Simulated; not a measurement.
# RhTe, r2SCAN: a self-consistent calculation at fixed positions

Program: an electronic-structure code (development build), plane waves with its own PAW datasets. The cell is a known structure type with other elements put in, then strained and with its atoms displaced. It was generated, and needn't be a real material.

## Input

Lengths are in Å, energies in eV and positions fractional. Keys for the starting density, mixing and convergence are left out.

```yaml
crystal:
  lattice:
    - [-0.019165, 2.812627, 2.781555]
    - [2.79096, 0.004784, 2.757607]
    - [2.771242, 2.76896, 0.024502]
  atoms:
    - { symbol: Rh, position: [0.008168, 0.983507, 0.983975] }
    - { symbol: Te, position: [0.542779, 0.483676, 0.43805] }
kpoints:
  mp_grid: { grid: [6, 6, 6], shift: [0.0, 0.0, 0.0] }
magnetization:
  spin_polarized: false
scf:
  occupations: { method: fermi_dirac }
  lower_state_search: "off"
hamiltonian:
  pseudopotentials: { kind: paw }
  xc: r2scan
basis:
  ecutwfc: 500
```

## Result

- Free energy: -13410.2897 eV per cell, -6705.1449 eV per atom (its zero depends on the PAW datasets)
- Energy extrapolated to zero smearing: -13410.2667 eV per cell
- Valence electrons: 33
- k-points at the start of the run: 112
- Spin: not polarised

Electrons near each atom are the smooth valence density's integral over a sphere (radii in Å: Rh 1.40, Te 1.40). The spheres may overlap, only waves up to 11 Å⁻¹ are summed, and the values aren't ionic charges.

| Atom | Electrons |
|---|---|
| Rh 1 | 16.22 |
| Te 2 | 14.16 |

Long-wave Fourier components of the smooth valence density, as its integral over the cell times exp(-iG·r), in electrons:

| h k l | d, Å | Re | Im |
|---|---|---|---|
| 1 0 0 | 3.242 | 1.80 | 2.10 |
| 1 1 1 | 3.212 | 1.57 | -0.47 |
| 0 1 0 | 3.205 | 1.44 | 0.16 |
| 0 0 1 | 3.175 | 2.12 | -2.63 |
| 0 1 1 | 2.791 | 17.6 | 6.13 |
| 1 0 1 | 2.788 | 18.7 | 1.54 |
| 1 1 0 | 2.757 | 18.4 | -0.88 |
| 1 -1 0 | 1.986 | 12.1 | -3.16 |
| 2 1 1 | 1.978 | 12.4 | 0.41 |
| 1 2 1 | 1.962 | 11.8 | 3.51 |
| 1 0 -1 | 1.961 | 11.0 | -4.52 |
| 1 1 2 | 1.959 | 11.0 | 4.96 |
| 0 1 -1 | 1.943 | 11.9 | -1.60 |
| 2 0 1 | 1.694 | 0.33 | 0.73 |

This state isn't known to be the ground state.
